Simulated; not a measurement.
# Ba3Si2Ru2, PBE: a self-consistent calculation at fixed positions

Program: an electronic-structure code (development build), plane waves with its own PAW datasets. The cell is a known structure type with other elements put in, then strained and with its atoms displaced. It was generated, and needn't be a real material.

## Input

Lengths are in Å, energies in eV and positions fractional. Keys for the starting density, mixing and convergence are left out.

```yaml
crystal:
  lattice:
    - [0.075941, 0.047676, 4.861844]
    - [4.161142, 0.007498, 0.062833]
    - [2.060053, 9.666071, -2.30769]
  atoms:
    - { symbol: Ba, position: [0.047146, 0.443681, 0.024023] }
    - { symbol: Si, position: [0.335959, 0.562289, 0.75016] }
    - { symbol: Si, position: [0.579305, 0.352127, 0.228779] }
    - { symbol: Ru, position: [0.434253, 0.003119, 0.866522], spin: 2, spin_axis: [0.50507, 0.49882, 0.70433] }
    - { symbol: Ru, position: [0.585742, 0.939132, 0.107399], spin: 2, spin_axis: [-0.09318, -0.96582, -0.24189] }
    - { symbol: Ba, position: [0.272459, 0.788155, 0.41634] }
    - { symbol: Ba, position: [0.818334, 0.19584, 0.617838] }
kpoints:
  mp_grid: { grid: [4, 5, 2], shift: [0.5, 0.5, 0.5] }
magnetization:
  noncollinear: true
  spin_orbit: false
scf:
  occupations: { method: fermi_dirac, width: 0.0171 }
hamiltonian:
  pseudopotentials: { kind: paw }
  xc: pbe
basis:
  ecutwfc: 420
```

## Result

- Free energy: -30877.7614 eV per cell, -4411.1088 eV per atom (its zero depends on the PAW datasets)
- Energy extrapolated to zero smearing: -30877.7579 eV per cell
- Valence electrons: 70
- k-points at the start of the run: 20
- Spin: spinor wavefunctions
- Total spin moment of the cell: about (0.1, 0.0, 0.1) μB

Electrons near each atom are the smooth valence density's integral over a sphere (radii in Å: Ba 1.40, Si 1.40, Ru 1.40). The spheres may overlap, only waves up to 11 Å⁻¹ are summed, and the values aren't ionic charges. The spin moments are the program's own, under a smooth weight round each atom that overlaps its neighbours', so an atom can show some of a neighbour's spin and they needn't add up to the total.

| Atom | Electrons | Spin moment (x, y, z), μB |
|---|---|---|
| Ba 1 | 7.46 | 0.00, 0.00, 0.00 |
| Si 2 | 3.45 | 0.00, 0.00, 0.00 |
| Si 3 | 3.42 | 0.00, 0.00, 0.00 |
| Ru 4 | 15.26 | 0.01, 0.00, 0.01 |
| Ru 5 | 15.28 | 0.01, 0.00, 0.01 |
| Ba 6 | 7.41 | 0.00, 0.00, 0.00 |
| Ba 7 | 7.43 | 0.00, 0.00, 0.00 |

Long-wave Fourier components of the smooth valence density, as its integral over the cell times exp(-iG·r), in electrons:

| h k l | d, Å | Re | Im |
|---|---|---|---|
| 0 0 1 | 9.685 | 17.2 | 2.04 |
| 0 0 2 | 4.842 | 6.04 | -3.14 |
| 1 0 0 | 4.735 | -18.8 | -1.88 |
| 1 0 -1 | 4.692 | -16.3 | 0.91 |
| 0 1 1 | 4.070 | 15.5 | 3.15 |
| 0 1 0 | 4.064 | 18.1 | 1.65 |
| 1 0 1 | 3.919 | -7.32 | 1.20 |
| 1 0 -2 | 3.847 | -13.0 | 3.61 |
| 0 1 2 | 3.502 | -4.28 | 3.71 |
| 0 1 -1 | 3.492 | 3.58 | -1.61 |
| 0 0 3 | 3.228 | -7.46 | -5.83 |
| 1 1 0 | 3.209 | -13.8 | -2.90 |
| 1 -1 -1 | 3.113 | -12.7 | 6.29 |
| 1 1 1 | 3.060 | -19.4 | 0.32 |

This state isn't known to be the ground state.
